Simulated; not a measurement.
# SrCaCl3, a composed functional: a self-consistent calculation at fixed positions

Program: an electronic-structure code (development build), plane waves with its own PAW datasets. The cell is a known structure type with other elements put in, at an estimated volume. It was generated, and needn't be a real material.

## Input

Lengths are in Å, energies in eV and positions fractional. Keys for the starting density, mixing and convergence are left out.

```yaml
crystal:
  lattice:
    - [5.422487, 0.0, 0.0]
    - [0.0, 5.422487, 0.0]
    - [0.0, 0.0, 5.452569]
  atoms:
    - { symbol: Sr, position: [0.0, 0.0, 0.0] }
    - { symbol: Ca, position: [0.5, 0.5, 0.512] }
    - { symbol: Cl, position: [0.5, 0.5, 0.974] }
    - { symbol: Cl, position: [0.0, 0.5, 0.5] }
    - { symbol: Cl, position: [0.5, 0.0, 0.5] }
kpoints:
  mp_grid: { grid: [2, 2, 2], shift: [0, 0, 0] }
magnetization:
  spin_polarized: false
scf:
  occupations: { method: methfessel_paxton, width: 0.0117 }
hamiltonian:
  pseudopotentials: { kind: paw }
  xc: { preset: r2scan0, exx: 0.091 }
basis:
  ecutwfc: 500
```

## Result

The hybrid ran on the mesh above. Its free energy and density were then corrected to a 4×4×4 mesh, by adding the change that an r2SCAN run showed between the two meshes.

- Free energy: -8637.5549 eV per cell, -1727.5110 eV per atom (its zero depends on the PAW datasets)
- Valence electrons: 41
- k-points at the start of the run: 6
- Spin: not polarised

Electrons near each atom are the smooth valence density's integral over a sphere (radii in Å: Sr 1.40, Ca 1.40, Cl 1.28). The spheres may overlap, only waves up to 11 Å⁻¹ are summed, and the values aren't ionic charges.

| Atom | Electrons |
|---|---|
| Sr 1 | 7.84 |
| Ca 2 | 8.45 |
| Cl 3 | 6.25 |
| Cl 4 | 6.25 |
| Cl 5 | 6.25 |

Long-wave Fourier components of the smooth valence density, as its integral over the cell times exp(-iG·r), in electrons:

| h k l | d, Å | Re | Im |
|---|---|---|---|
| 0 0 1 | 5.453 | -6.41 | 1.56 |
| 0 1 0 | 5.423 | -6.38 | 0.00 |
| 1 0 0 | 5.423 | -6.38 | 0.00 |
| 0 1 1 | 3.845 | 7.74 | -1.29 |
| 0 1 -1 | 3.845 | 7.74 | 1.29 |
| 1 0 1 | 3.845 | 7.74 | -1.29 |
| 1 0 -1 | 3.845 | 7.74 | 1.29 |
| 1 1 0 | 3.834 | 7.65 | 0.00 |
| 1 -1 0 | 3.834 | 7.65 | 0.00 |
| 1 1 1 | 3.136 | 10.2 | 1.08 |
| 1 1 -1 | 3.136 | 10.2 | -1.08 |
| 1 -1 1 | 3.136 | 10.2 | 1.08 |
| 1 -1 -1 | 3.136 | 10.2 | -1.08 |
| 0 0 2 | 2.726 | 18.2 | 0.23 |

This state isn't known to be the ground state.
